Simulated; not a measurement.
# RbSn, PBE with spin-orbit coupling: a self-consistent calculation at fixed positions

Program: an electronic-structure code (development build), plane waves with its own PAW datasets. The cell is a known structure type with other elements put in, then strained and with its atoms displaced. It was generated, and needn't be a real material.

## Input

Lengths are in Å, energies in eV and positions fractional. Keys for the starting density, mixing and convergence are left out.

```yaml
crystal:
  lattice:
    - [-0.000711, 3.451192, 3.44906]
    - [3.456184, -0.017972, 3.466321]
    - [3.448052, 3.46032, -0.009839]
  atoms:
    - { symbol: Rb, position: [0.036815, 0.086798, 0.931663] }
    - { symbol: Sn, position: [0.556686, 0.421837, 0.537467] }
kpoints:
  mp_grid: { grid: [5, 5, 5], shift: [0.5, 0.0, 0.0] }
magnetization:
  noncollinear: true
  spin_orbit: true
scf:
  occupations: { method: methfessel_paxton, width: 0.1294 }
hamiltonian:
  pseudopotentials: { kind: paw_fr }
  xc: pbe
basis:
  ecutwfc: 420
```

## Result

- Free energy: -9292.4355 eV per cell, -4646.2177 eV per atom (its zero depends on the PAW datasets)
- Energy extrapolated to zero smearing: -9292.4356 eV per cell
- Valence electrons: 23
- k-points at the start of the run: 63
- Spin: spinor wavefunctions, with every site's spin moment under 0.01 μB

Electrons near each atom are the smooth valence density's integral over a sphere (radii in Å: Rb 1.40, Sn 1.40). The spheres may overlap, only waves up to 11 Å⁻¹ are summed, and the values aren't ionic charges.

| Atom | Electrons |
|---|---|
| Rb 1 | 7.53 |
| Sn 2 | 12.13 |

Long-wave Fourier components of the smooth valence density, as its integral over the cell times exp(-iG·r), in electrons:

| h k l | d, Å | Re | Im |
|---|---|---|---|
| 0 1 0 | 4.012 | -4.03 | -7.60 |
| 0 0 1 | 3.999 | -4.64 | 4.64 |
| 1 0 0 | 3.985 | -3.96 | 2.20 |
| 1 1 1 | 3.984 | -4.70 | -0.88 |
| 1 0 1 | 3.465 | 12.3 | -4.14 |
| 1 1 0 | 3.462 | 12.5 | -2.13 |
| 0 1 1 | 3.453 | 13.5 | 1.73 |
| 0 1 -1 | 2.459 | 6.70 | 1.91 |
| 1 -1 0 | 2.449 | 7.30 | -4.06 |
| 1 2 1 | 2.447 | 8.05 | 0.17 |
| 1 1 2 | 2.442 | 9.28 | -1.94 |
| 1 0 -1 | 2.442 | 9.00 | -2.66 |
| 2 1 1 | 2.440 | 8.52 | -4.59 |
| 1 -1 1 | 2.095 | -1.03 | 6.36 |

This state isn't known to be the ground state.
